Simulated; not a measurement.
# Na2Ni2O4, PBE: a self-consistent calculation at fixed positions

Program: an electronic-structure code (development build), plane waves with its own PAW datasets. The cell is a known structure type with other elements put in, then strained and with its atoms displaced. It was generated, and needn't be a real material.

## Input

Lengths are in Å, energies in eV and positions fractional. Keys for the starting density, mixing and convergence are left out.

```yaml
crystal:
  lattice:
    - [3.877057, 0.005991, 0.009869]
    - [1.930474, -5.228911, -0.011785]
    - [-0.012241, -0.015425, -4.782443]
  atoms:
    - { symbol: Na, position: [0.306634, 0.385409, 0.749615] }
    - { symbol: Na, position: [0.699956, 0.562632, 0.243968] }
    - { symbol: Ni, position: [0.983324, 0.999869, 0.741821] }
    - { symbol: Ni, position: [0.038726, 0.985434, 0.256068] }
    - { symbol: O, position: [0.156438, 0.771415, 0.96807] }
    - { symbol: O, position: [0.909365, 0.209298, 0.491057] }
    - { symbol: O, position: [0.907318, 0.193449, 0.969084] }
    - { symbol: O, position: [0.113143, 0.79, 0.494552] }
kpoints:
  mp_grid: { grid: [5, 4, 4], shift: [0.0, 0.0, 0.0] }
magnetization:
  spin_polarized: false
scf:
  occupations: { method: methfessel_paxton, width: 0.1099 }
  lower_state_search: "off"
hamiltonian:
  pseudopotentials: { kind: paw }
  xc: pbe
basis:
  ecutwfc: 420
```

## Result

- Free energy: -16915.6097 eV per cell, -2114.4512 eV per atom (its zero depends on the PAW datasets)
- Energy extrapolated to zero smearing: -16915.6079 eV per cell
- Valence electrons: 78
- k-points at the start of the run: 42
- Spin: not polarised

Electrons near each atom are the smooth valence density's integral over a sphere (radii in Å: Na 1.40, Ni 1.38, O 0.95). The spheres may overlap, only waves up to 11 Å⁻¹ are summed, and the values aren't ionic charges.

| Atom | Electrons |
|---|---|
| Na 1 | 8.45 |
| Na 2 | 8.44 |
| Ni 3 | 22.14 |
| Ni 4 | 20.94 |
| O 5 | 5.87 |
| O 6 | 6.00 |
| O 7 | 6.09 |
| O 8 | 6.10 |

Long-wave Fourier components of the smooth valence density, as its integral over the cell times exp(-iG·r), in electrons:

| h k l | d, Å | Re | Im |
|---|---|---|---|
| 0 1 0 | 5.232 | 24.3 | -0.38 |
| 0 0 1 | 4.782 | -1.30 | 1.63 |
| 1 0 0 | 3.639 | 38.7 | -3.83 |
| 1 1 0 | 3.632 | 41.9 | -2.43 |
| 0 1 1 | 3.541 | 6.84 | 1.94 |
| 0 1 -1 | 3.519 | -10.2 | -1.18 |
| 1 0 -1 | 2.906 | -10.4 | -1.30 |
| 1 1 -1 | 2.896 | 15.4 | 0.17 |
| 1 1 1 | 2.889 | -16.7 | -1.08 |
| 1 0 1 | 2.886 | 5.86 | 0.48 |
| 0 2 0 | 2.616 | 16.0 | 2.47 |
| 1 -1 0 | 2.597 | 26.6 | -3.04 |
| 1 2 0 | 2.589 | 27.3 | 3.38 |
| 0 0 2 | 2.391 | -21.2 | 2.82 |

This state isn't known to be the ground state.
